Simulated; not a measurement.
# Na4HgP2, r2SCAN: a self-consistent calculation at fixed positions

Program: an electronic-structure code (development build), plane waves with its own PAW datasets. The cell is strained, with displaced atoms. It was generated, and needn't be a real material.

## Input

Lengths are in Å, energies in eV and positions fractional. Keys for the starting density, mixing and convergence are left out.

```yaml
crystal:
  lattice:
    - [4.917029, 0.160712, -0.095007]
    - [-2.319334, 4.09947, 0.151375]
    - [-0.253706, -2.583397, 8.526499]
  atoms:
    - { symbol: Na, position: [0.218958, 0.426445, 0.630872] }
    - { symbol: Na, position: [0.796397, 0.567546, 0.365687] }
    - { symbol: Hg, position: [0.985439, 0.993809, 0.004642] }
    - { symbol: P, position: [0.102876, 0.189721, 0.281537] }
    - { symbol: P, position: [0.922549, 0.815882, 0.714261] }
    - { symbol: Na, position: [0.382588, 0.810754, 0.207207] }
    - { symbol: Na, position: [0.592565, 0.152739, 0.790694] }
kpoints:
  mp_grid: { grid: [4, 5, 2], shift: [0.0, 0.0, 0.0] }
magnetization:
  spin_polarized: false
scf:
  occupations: { method: gaussian, width: 0.0163 }
  lower_state_search: "off"
hamiltonian:
  pseudopotentials: { kind: paw }
  xc: r2scan
basis:
  ecutwfc: 500
```

## Result

- Free energy: -21303.6283 eV per cell, -3043.3755 eV per atom (its zero depends on the PAW datasets)
- Energy extrapolated to zero smearing: -21303.6283 eV per cell
- Valence electrons: 66
- k-points at the start of the run: 22
- Spin: not polarised

Electrons near each atom are the smooth valence density's integral over a sphere (radii in Å: Na 1.40, Hg 1.40, P 1.39). The spheres may overlap, only waves up to 11 Å⁻¹ are summed, and the values aren't ionic charges.

| Atom | Electrons |
|---|---|
| Na 1 | 8.30 |
| Na 2 | 8.29 |
| Hg 3 | 18.71 |
| P 4 | 4.52 |
| P 5 | 4.44 |
| Na 6 | 8.32 |
| Na 7 | 8.31 |

Long-wave Fourier components of the smooth valence density, as its integral over the cell times exp(-iG·r), in electrons:

| h k l | d, Å | Re | Im |
|---|---|---|---|
| 0 0 1 | 8.583 | 9.74 | -0.64 |
| 0 0 2 | 4.291 | -5.01 | -1.28 |
| 1 0 0 | 4.291 | 12.9 | -0.09 |
| 1 0 -1 | 4.141 | 10.1 | 2.81 |
| 1 -1 0 | 4.096 | 9.73 | 0.80 |
| 0 1 -1 | 4.083 | 13.9 | -0.24 |
| 0 1 0 | 4.026 | 11.1 | 1.09 |
| 1 -1 1 | 3.850 | 6.73 | 0.86 |
| 1 0 1 | 3.593 | 7.22 | -0.14 |
| 1 -1 -1 | 3.560 | 9.93 | 1.16 |
| 0 1 -2 | 3.422 | 5.62 | 0.27 |
| 1 0 -2 | 3.343 | 35.7 | 2.49 |
| 0 1 1 | 3.323 | 35.2 | 2.16 |
| 1 -1 2 | 3.124 | 35.4 | -0.84 |

This state isn't known to be the ground state.
